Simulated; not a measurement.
# O6Rb2Na4B2, PBE: a self-consistent calculation at fixed positions

Program: an electronic-structure code (development build), plane waves with its own PAW datasets. The cell is strained, with displaced atoms. It was generated, and needn't be a real material.

## Input

Lengths are in Å, energies in eV and positions fractional. Keys for the starting density, mixing and convergence are left out.

```yaml
crystal:
  lattice:
    - [6.35122, -0.058763, -0.025803]
    - [-0.054423, 5.873003, 0.020922]
    - [-0.023346, 0.020439, 5.692047]
  atoms:
    - { symbol: O, position: [0.25736, 0.965866, 0.655267] }
    - { symbol: O, position: [0.248894, 0.544305, 0.636534] }
    - { symbol: O, position: [0.746716, 0.046112, 0.336843] }
    - { symbol: O, position: [0.748376, 0.464996, 0.351902] }
    - { symbol: Rb, position: [0.756459, 0.767838, 0.883458] }
    - { symbol: Rb, position: [0.241656, 0.254088, 0.116749] }
    - { symbol: O, position: [0.244488, 0.743444, 0.029082] }
    - { symbol: O, position: [0.750016, 0.246815, 0.956642] }
    - { symbol: Na, position: [0.485554, 0.755419, 0.374241] }
    - { symbol: Na, position: [0.023265, 0.755814, 0.362784] }
    - { symbol: Na, position: [0.974974, 0.253587, 0.633849] }
    - { symbol: Na, position: [0.510009, 0.244653, 0.629754] }
    - { symbol: B, position: [0.239055, 0.752034, 0.79838] }
    - { symbol: B, position: [0.731534, 0.246354, 0.208253] }
kpoints:
  mp_grid: { grid: [3, 3, 3], shift: [0.5, 0.5, 0.5] }
magnetization:
  spin_polarized: false
scf:
  occupations: { method: fermi_dirac }
  lower_state_search: "off"
hamiltonian:
  pseudopotentials: { kind: paw }
  xc: pbe
basis:
  ecutwfc: 420
```

## Result

- Free energy: -16208.4121 eV per cell, -1157.7437 eV per atom (its zero depends on the PAW datasets)
- Energy extrapolated to zero smearing: -16208.4121 eV per cell
- Valence electrons: 96
- k-points at the start of the run: 14
- Spin: not polarised

Electrons near each atom are the smooth valence density's integral over a sphere (radii in Å: O 0.95, Rb 1.40, Na 1.40, B 1.15). The spheres may overlap, only waves up to 11 Å⁻¹ are summed, and the values aren't ionic charges.

| Atom | Electrons |
|---|---|
| O 1 | 5.73 |
| O 2 | 5.70 |
| O 3 | 5.82 |
| O 4 | 5.70 |
| Rb 5 | 7.47 |
| Rb 6 | 7.47 |
| O 7 | 5.87 |
| O 8 | 5.76 |
| Na 9 | 8.36 |
| Na 10 | 8.36 |
| Na 11 | 8.37 |
| Na 12 | 8.39 |
| B 13 | 4.70 |
| B 14 | 4.59 |

Long-wave Fourier components of the smooth valence density, as its integral over the cell times exp(-iG·r), in electrons:

| h k l | d, Å | Re | Im |
|---|---|---|---|
| 1 0 0 | 6.350 | 0.21 | -0.13 |
| 0 1 0 | 5.872 | 1.14 | -0.18 |
| 0 0 1 | 5.692 | -12.4 | 0.14 |
| 1 -1 0 | 4.352 | -12.2 | 0.43 |
| 1 1 0 | 4.272 | 10.7 | 1.35 |
| 1 0 -1 | 4.255 | -6.77 | 0.56 |
| 1 0 1 | 4.222 | 9.57 | 0.41 |
| 0 1 1 | 4.101 | 10.0 | 0.51 |
| 0 1 -1 | 4.073 | -8.49 | -0.48 |
| 1 -1 -1 | 3.475 | 2.21 | 1.09 |
| 1 -1 1 | 3.439 | 2.38 | -0.21 |
| 1 1 -1 | 3.417 | -1.93 | 1.55 |
| 1 1 1 | 3.416 | -0.82 | 1.02 |
| 2 0 0 | 3.175 | -13.5 | -0.33 |

This state isn't known to be the ground state.
